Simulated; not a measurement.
# CdN, r2SCAN: a self-consistent calculation at fixed positions

Program: an electronic-structure code (development build), plane waves with its own PAW datasets. The cell is a known structure type with other elements put in, then strained and with its atoms displaced. It was generated, and needn't be a real material.

## Input

Lengths are in Å, energies in eV and positions fractional. Keys for the starting density, mixing and convergence are left out.

```yaml
crystal:
  lattice:
    - [-0.018769, 2.34262, 2.315584]
    - [2.338179, -0.025573, 2.322389]
    - [2.340492, 2.351738, -0.027886]
  atoms:
    - { symbol: Cd, position: [0.527816, 0.475726, 0.514006] }
    - { symbol: "N", position: [0.060297, 0.990257, 0.033254] }
kpoints:
  mp_grid: { grid: [7, 7, 7], shift: [0.5, 0.0, 0.5] }
magnetization:
  spin_polarized: false
scf:
  occupations: { method: fermi_dirac, width: 0.0315 }
  lower_state_search: "off"
hamiltonian:
  pseudopotentials: { kind: paw }
  xc: r2scan
basis:
  ecutwfc: 500
```

## Result

- Free energy: -8651.0843 eV per cell, -4325.5421 eV per atom (its zero depends on the PAW datasets)
- Energy extrapolated to zero smearing: -8651.0823 eV per cell
- Valence electrons: 25
- k-points at the start of the run: 172
- Spin: not polarised

Electrons near each atom are the smooth valence density's integral over a sphere (radii in Å: Cd 1.40, N 1.02). The spheres may overlap, only waves up to 11 Å⁻¹ are summed, and the values aren't ionic charges.

| Atom | Electrons |
|---|---|
| Cd 1 | 18.86 |
| N 2 | 4.67 |

Long-wave Fourier components of the smooth valence density, as its integral over the cell times exp(-iG·r), in electrons:

| h k l | d, Å | Re | Im |
|---|---|---|---|
| 0 0 1 | 2.725 | -9.46 | 0.46 |
| 0 1 0 | 2.722 | -9.30 | -1.71 |
| 1 0 0 | 2.711 | -9.44 | 1.03 |
| 1 1 1 | 2.682 | -9.69 | -0.17 |
| 1 0 1 | 2.360 | 12.9 | -4.33 |
| 0 1 1 | 2.349 | 13.6 | 0.34 |
| 1 1 0 | 2.333 | 13.4 | -1.04 |
| 0 1 -1 | 1.671 | 8.26 | 2.07 |
| 1 -1 0 | 1.671 | 8.00 | -2.87 |
| 1 0 -1 | 1.663 | 8.39 | -0.84 |
| 1 1 2 | 1.659 | 7.92 | -2.28 |
| 1 2 1 | 1.648 | 8.15 | -0.28 |
| 2 1 1 | 1.647 | 7.51 | -2.98 |
| 1 -1 1 | 1.428 | -4.21 | 1.65 |

This state isn't known to be the ground state.
